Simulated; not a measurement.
# Yb2Cu2B2, PBE: a self-consistent calculation at fixed positions

Program: an electronic-structure code (development build), plane waves with its own PAW datasets. The cell is a known structure type with other elements put in, then strained and with its atoms displaced. It was generated, and needn't be a real material.

## Input

Lengths are in Å, energies in eV and positions fractional. Keys for the starting density, mixing and convergence are left out.

```yaml
crystal:
  lattice:
    - [1.990706, 3.402213, -0.021159]
    - [-1.821431, 3.304482, 0.015569]
    - [-0.063585, -0.005587, 6.658067]
  atoms:
    - { symbol: Yb, position: [0.063463, 0.915395, 0.986498] }
    - { symbol: Yb, position: [0.051629, 0.934308, 0.514688] }
    - { symbol: Cu, position: [0.295945, 0.288204, 0.293399] }
    - { symbol: Cu, position: [0.623229, 0.677427, 0.765299] }
    - { symbol: B, position: [0.420813, 0.306762, 0.727431] }
    - { symbol: B, position: [0.612552, 0.720708, 0.244414] }
kpoints:
  mp_grid: { grid: [5, 6, 3], shift: [0.5, 0.0, 0.5] }
magnetization:
  spin_polarized: false
scf:
  occupations: { method: fermi_dirac }
  lower_state_search: "off"
hamiltonian:
  pseudopotentials: { kind: paw }
  xc: pbe
basis:
  ecutwfc: 420
```

## Result

- Free energy: -41150.2846 eV per cell, -6858.3808 eV per atom (its zero depends on the PAW datasets)
- Energy extrapolated to zero smearing: -41150.1556 eV per cell
- Valence electrons: 92
- k-points at the start of the run: 46
- Spin: not polarised

Electrons near each atom are the smooth valence density's integral over a sphere (radii in Å: Yb 1.40, Cu 1.40, B 1.15). The spheres may overlap, only waves up to 11 Å⁻¹ are summed, and the values aren't ionic charges.

| Atom | Electrons |
|---|---|
| Yb 1 | 22.23 |
| Yb 2 | 22.37 |
| Cu 3 | 19.04 |
| Cu 4 | 19.21 |
| B 5 | 2.82 |
| B 6 | 2.73 |

Long-wave Fourier components of the smooth valence density, as its integral over the cell times exp(-iG·r), in electrons:

| h k l | d, Å | Re | Im |
|---|---|---|---|
| 0 0 1 | 6.657 | -3.38 | 4.44 |
| 1 0 0 | 3.385 | 14.8 | -16.2 |
| 1 1 0 | 3.350 | 15.8 | -2.71 |
| 0 0 2 | 3.329 | 3.10 | 9.96 |
| 0 1 0 | 3.241 | 19.6 | 14.6 |
| 1 0 -1 | 3.039 | 20.9 | 7.61 |
| 1 0 1 | 2.997 | -21.1 | -0.10 |
| 1 1 -1 | 2.994 | -15.0 | -13.8 |
| 1 1 1 | 2.991 | 20.7 | 8.15 |
| 0 1 1 | 2.932 | -25.6 | 6.22 |
| 0 1 -1 | 2.896 | 24.5 | 7.65 |
| 1 0 -2 | 2.394 | 34.6 | -4.47 |
| 1 1 -2 | 2.362 | 41.8 | 15.9 |
| 1 1 2 | 2.360 | 40.0 | 2.68 |

This state isn't known to be the ground state.
